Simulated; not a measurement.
# Cu4Si2Sm2Se8, a composed functional: a self-consistent calculation at fixed positions

Program: an electronic-structure code (development build), plane waves with its own PAW datasets. The cell is a known structure type with other elements put in, at an estimated volume. It was generated, and needn't be a real material.

## Input

Lengths are in Å, energies in eV and positions fractional. Keys for the starting density, mixing and convergence are left out.

```yaml
crystal:
  lattice:
    - [8.011698, 0.0, 0.0]
    - [0.0, 6.830547, 0.0]
    - [0.0, 0.0, 6.545588]
  atoms:
    - { symbol: Cu, position: [0.25258, 0.17753, 0.4935] }
    - { symbol: Cu, position: [0.24742, 0.82247, 0.9935] }
    - { symbol: Cu, position: [0.74742, 0.17753, 0.4935] }
    - { symbol: Cu, position: [0.75258, 0.82247, 0.9935] }
    - { symbol: Si, position: [0.0, 0.3227, 0.0001] }
    - { symbol: Si, position: [0.5, 0.6773, 0.5001] }
    - { symbol: Sm, position: [0.0, 0.6544, 0.5008] }
    - { symbol: Sm, position: [0.5, 0.3456, 0.0008] }
    - { symbol: Se, position: [0.2286, 0.1643, 0.121] }
    - { symbol: Se, position: [0.2714, 0.8357, 0.621] }
    - { symbol: Se, position: [0.7714, 0.1643, 0.121] }
    - { symbol: Se, position: [0.7286, 0.8357, 0.621] }
    - { symbol: Se, position: [0.0, 0.3083, 0.6574] }
    - { symbol: Se, position: [0.5, 0.6917, 0.1574] }
    - { symbol: Se, position: [0.0, 0.6368, 0.1078] }
    - { symbol: Se, position: [0.5, 0.3632, 0.6078] }
kpoints:
  mp_grid: { grid: [3, 3, 3], shift: [0.5, 0.5, 0.0] }
magnetization:
  spin_polarized: false
scf:
  occupations: { method: fermi_dirac }
  lower_state_search: "off"
hamiltonian:
  pseudopotentials: { kind: paw }
  xc:
    exchange: { pbe: { weight: 1.0, kappa: 1.065, mu: 0.1531 } }
    correlation: pbe
basis:
  ecutwfc: 420
```

## Result

- Free energy: -87467.0595 eV per cell, -5466.6912 eV per atom (its zero depends on the PAW datasets)
- Energy extrapolated to zero smearing: -87466.1539 eV per cell
- Valence electrons: 244
- k-points at the start of the run: 8
- Spin: not polarised

Electrons near each atom are the smooth valence density's integral over a sphere (radii in Å: Cu 1.40, Si 1.40, Sm 1.40, Se 1.40). The spheres may overlap, only waves up to 11 Å⁻¹ are summed, and the values aren't ionic charges.

| Atom | Electrons |
|---|---|
| Cu 1 | 18.48 |
| Cu 2 | 18.48 |
| Cu 3 | 18.48 |
| Cu 4 | 18.48 |
| Si 5 | 3.76 |
| Si 6 | 3.76 |
| Sm 7 | 14.01 |
| Sm 8 | 14.01 |
| Se 9 | 15.28 |
| Se 10 | 15.28 |
| Se 11 | 15.28 |
| Se 12 | 15.28 |
| Se 13 | 15.34 |
| Se 14 | 15.34 |
| Se 15 | 15.33 |
| Se 16 | 15.33 |

Long-wave Fourier components of the smooth valence density, as its integral over the cell times exp(-iG·r), in electrons:

| h k l | d, Å | Re | Im |
|---|---|---|---|
| 0 1 0 | 6.830 | 13.6 | 0.00 |
| 1 1 0 | 5.198 | 0.00 | 5.95 |
| 1 -1 0 | 5.198 | 0.00 | -5.95 |
| 1 0 1 | 5.069 | -7.20 | 0.84 |
| 1 0 -1 | 5.069 | -7.20 | -0.84 |
| 0 1 1 | 4.726 | -0.63 | 32.8 |
| 0 1 -1 | 4.726 | 0.63 | 32.8 |
| 1 1 1 | 4.071 | 5.97 | 0.30 |
| 1 1 -1 | 4.071 | 5.97 | -0.30 |
| 1 -1 1 | 4.071 | 5.97 | 0.30 |
| 1 -1 -1 | 4.071 | 5.97 | -0.30 |
| 2 0 0 | 4.006 | -37.4 | 0.00 |
| 2 1 0 | 3.455 | -86.9 | 0.00 |
| 2 -1 0 | 3.455 | -86.9 | 0.00 |

This state isn't known to be the ground state.
